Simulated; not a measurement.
# CsHgCl3, a composed functional: a self-consistent calculation at fixed positions

Program: an electronic-structure code (development build), plane waves with its own PAW datasets. The cell is a slab in vacuum. It was generated, and needn't be a real material.

## Input

Lengths are in Å, energies in eV and positions fractional. Keys for the starting density, mixing and convergence are left out.

```yaml
crystal:
  lattice:
    - [5.510515, 0.0, 0.0]
    - [0.29673, 5.690645, 0.0]
    - [0.0, 0.0, 20.00693018]
  atoms:
    - { symbol: Cs, position: [0.998723, 0.976625, 0.42485279] }
    - { symbol: Hg, position: [0.480553, 0.474206, 0.57000482] }
    - { symbol: Cl, position: [0.504088, 0.972173, 0.56803095] }
    - { symbol: Cl, position: [0.517162, 0.499302, 0.4291016] }
    - { symbol: Cl, position: [0.007581, 0.463411, 0.57514722] }
kpoints:
  mp_grid: { grid: [3, 3, 1], shift: [0.5, 0.0, 0.0] }
magnetization:
  spin_polarized: false
scf:
  occupations: { method: fermi_dirac }
  lower_state_search: "off"
hamiltonian:
  pseudopotentials: { kind: paw }
  xc:
    exchange: { pbe: { weight: 1.0, kappa: 1.204, mu: 0.1534 } }
    correlation: pbe
efield:
  axis: 3
  dipole_correction: true
basis:
  ecutwfc: 420
```

## Result

- Free energy: -22521.0965 eV per cell, -4504.2193 eV per atom (its zero depends on the PAW datasets)
- Energy extrapolated to zero smearing: -22521.0936 eV per cell
- Valence electrons: 50
- k-points at the start of the run: 5
- Spin: not polarised

Electrons near each atom are the smooth valence density's integral over a sphere (radii in Å: Cs 1.40, Hg 1.40, Cl 1.28). The spheres may overlap, only waves up to 11 Å⁻¹ are summed, and the values aren't ionic charges.

| Atom | Electrons |
|---|---|
| Cs 1 | 6.67 |
| Hg 2 | 18.27 |
| Cl 3 | 6.09 |
| Cl 4 | 6.13 |
| Cl 5 | 6.11 |

Long-wave Fourier components of the smooth valence density, as the integral over the cell of the density times exp(-iG·r), in electrons:

| h k l | d, Å | Re | Im |
|---|---|---|---|
| 0 0 1 | 20.007 | -44.3 | 7.56 |
| 0 0 2 | 10.004 | 29.3 | -13.4 |
| 0 0 3 | 6.669 | -9.70 | 16.3 |
| 0 1 0 | 5.691 | -16.5 | -2.17 |
| 1 0 0 | 5.503 | -16.5 | -1.52 |
| 0 1 1 | 5.473 | 16.5 | -5.45 |
| 0 1 -1 | 5.473 | 13.1 | 9.33 |
| 1 0 1 | 5.306 | 16.2 | -5.62 |
| 1 0 -1 | 5.306 | 13.8 | 8.34 |
| 0 0 4 | 5.002 | -8.57 | -15.9 |
| 0 1 2 | 4.946 | -13.0 | 11.4 |
| 0 1 -2 | 4.946 | -7.10 | -14.1 |
| 1 0 2 | 4.822 | -13.0 | 11.3 |
| 1 0 -2 | 4.822 | -8.68 | -13.2 |

This state isn't known to be the ground state.
